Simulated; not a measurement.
# Cu4Si2Zr3, r2SCAN: a self-consistent calculation at fixed positions

Program: an electronic-structure code (development build), plane waves with its own PAW datasets. The cell is a slab in vacuum. It was generated, and needn't be a real material.

## Input

Lengths are in Å, energies in eV and positions fractional. Keys for the starting density, mixing and convergence are left out.

```yaml
crystal:
  lattice:
    - [7.397317, 0.0, 0.0]
    - [2.701696, -5.811416, 0.0]
    - [0.0, 0.0, 14.670722]
  atoms:
    - { symbol: Cu, position: [0.892326, 0.082953, 0.075327] }
    - { symbol: Cu, position: [0.224907, 0.789636, 0.029472] }
    - { symbol: Cu, position: [0.566358, 0.134907, 0.133054] }
    - { symbol: Cu, position: [0.717175, 0.414012, 0.186602] }
    - { symbol: Si, position: [0.303446, 0.385952, 0.022976] }
    - { symbol: Si, position: [0.495714, 0.772635, 0.101774] }
    - { symbol: Zr, position: [0.287487, 0.583147, 0.198673] }
    - { symbol: Zr, position: [0.171301, 0.135264, 0.166121] }
    - { symbol: Zr, position: [0.880478, 0.646979, 0.075489] }
kpoints:
  mp_grid: { grid: [3, 3, 1], shift: [0.0, 0.5, 0.0] }
magnetization:
  spin_polarized: false
scf:
  occupations: { method: fermi_dirac, width: 0.1177 }
  lower_state_search: "off"
hamiltonian:
  pseudopotentials: { kind: paw }
  xc: r2scan
basis:
  ecutwfc: 500
```

## Result

- Free energy: -40379.8701 eV per cell, -4486.6522 eV per atom (its zero depends on the PAW datasets)
- Energy extrapolated to zero smearing: -40379.6461 eV per cell
- Valence electrons: 120
- k-points at the start of the run: 5
- Spin: not polarised

Electrons near each atom are the smooth valence density's integral over a sphere (radii in Å: Cu 1.40, Si 1.40, Zr 1.40). The spheres may overlap, only waves up to 11 Å⁻¹ are summed, and the values aren't ionic charges.

| Atom | Electrons |
|---|---|
| Cu 1 | 18.49 |
| Cu 2 | 18.66 |
| Cu 3 | 18.48 |
| Cu 4 | 18.42 |
| Si 5 | 3.07 |
| Si 6 | 3.52 |
| Zr 7 | 9.89 |
| Zr 8 | 9.88 |
| Zr 9 | 9.82 |

Long-wave Fourier components of the smooth valence density, as its integral over the cell times exp(-iG·r), in electrons:

| h k l | d, Å | Re | Im |
|---|---|---|---|
| 0 0 1 | 14.671 | 81.6 | -72.2 |
| 0 0 2 | 7.335 | 9.61 | -80.2 |
| 1 0 0 | 6.708 | 2.31 | 3.58 |
| 1 0 1 | 6.100 | 16.8 | 5.06 |
| 1 0 -1 | 6.100 | -2.20 | -5.63 |
| 0 1 0 | 5.811 | 6.68 | -7.88 |
| 1 1 0 | 5.754 | 33.7 | 4.37 |
| 0 1 1 | 5.403 | -2.21 | 3.97 |
| 0 1 -1 | 5.403 | 28.9 | -1.00 |
| 1 1 1 | 5.357 | 24.2 | -10.1 |
| 1 1 -1 | 5.357 | 24.6 | 23.0 |
| 1 0 2 | 4.950 | 29.4 | -9.03 |
| 1 0 -2 | 4.950 | 2.77 | -11.4 |
| 0 0 3 | 4.890 | -26.5 | -37.2 |

This state isn't known to be the ground state.
